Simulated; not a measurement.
# Fe2TiGa, r2SCAN: a self-consistent calculation at fixed positions

Program: an electronic-structure code (development build), plane waves with its own PAW datasets. The cell is a known structure type with other elements put in, at an estimated volume. It was generated, and needn't be a real material.

## Input

Lengths are in Å, energies in eV and positions fractional. Keys for the starting density, mixing and convergence are left out.

```yaml
crystal:
  lattice:
    - [0.0, 2.932774, 2.932774]
    - [2.932774, 0.0, 2.932774]
    - [2.932774, 2.932774, 0.0]
  atoms:
    - { symbol: Fe, position: [0.25, 0.25, 0.25] }
    - { symbol: Fe, position: [0.75, 0.75, 0.75] }
    - { symbol: Ti, position: [0.5, 0.5, 0.5] }
    - { symbol: Ga, position: [0.0, 0.0, 0.0] }
kpoints:
  mp_grid: { grid: [5, 5, 5], shift: [0.0, 0.0, 0.0] }
magnetization:
  spin_polarized: false
scf:
  occupations: { method: gaussian, width: 0.0636 }
  lower_state_search: "off"
hamiltonian:
  pseudopotentials: { kind: paw }
  xc: r2scan
basis:
  ecutwfc: 500
```

## Result

- Free energy: -15266.9360 eV per cell, -3816.7340 eV per atom (its zero depends on the PAW datasets)
- Energy extrapolated to zero smearing: -15266.9331 eV per cell
- Valence electrons: 57
- k-points at the start of the run: 10
- Spin: not polarised

Electrons near each atom are the smooth valence density's integral over a sphere (radii in Å: Fe 1.40, Ti 1.40, Ga 1.40). The spheres may overlap, only waves up to 11 Å⁻¹ are summed, and the values aren't ionic charges.

| Atom | Electrons |
|---|---|
| Fe 1 | 16.08 |
| Fe 2 | 16.08 |
| Ti 3 | 11.32 |
| Ga 4 | 12.57 |

Long-wave Fourier components of the smooth valence density, as the integral over the cell of the density times exp(-iG·r), in electrons:

| h k l | d, Å | Re | Im |
|---|---|---|---|
| 0 1 0 | 3.386 | 1.71 | 0.00 |
| 1 0 0 | 3.386 | 1.71 | 0.00 |
| 0 0 1 | 3.386 | 1.71 | 0.00 |
| 1 1 1 | 3.386 | 1.71 | 0.00 |
| 0 1 1 | 2.933 | -6.52 | 0.00 |
| 1 0 1 | 2.933 | -6.52 | 0.00 |
| 1 1 0 | 2.933 | -6.52 | 0.00 |
| 0 1 -1 | 2.074 | 29.4 | 0.00 |
| 1 0 -1 | 2.074 | 29.4 | 0.00 |
| 1 1 2 | 2.074 | 29.4 | 0.00 |
| 1 2 1 | 2.074 | 29.4 | 0.00 |
| 1 -1 0 | 2.074 | 29.4 | 0.00 |
| 2 1 1 | 2.074 | 29.4 | 0.00 |
| 0 1 2 | 1.768 | 2.26 | 0.00 |

This state isn't known to be the ground state. Spin polarisation was switched off, and a magnetic state may lie much lower.
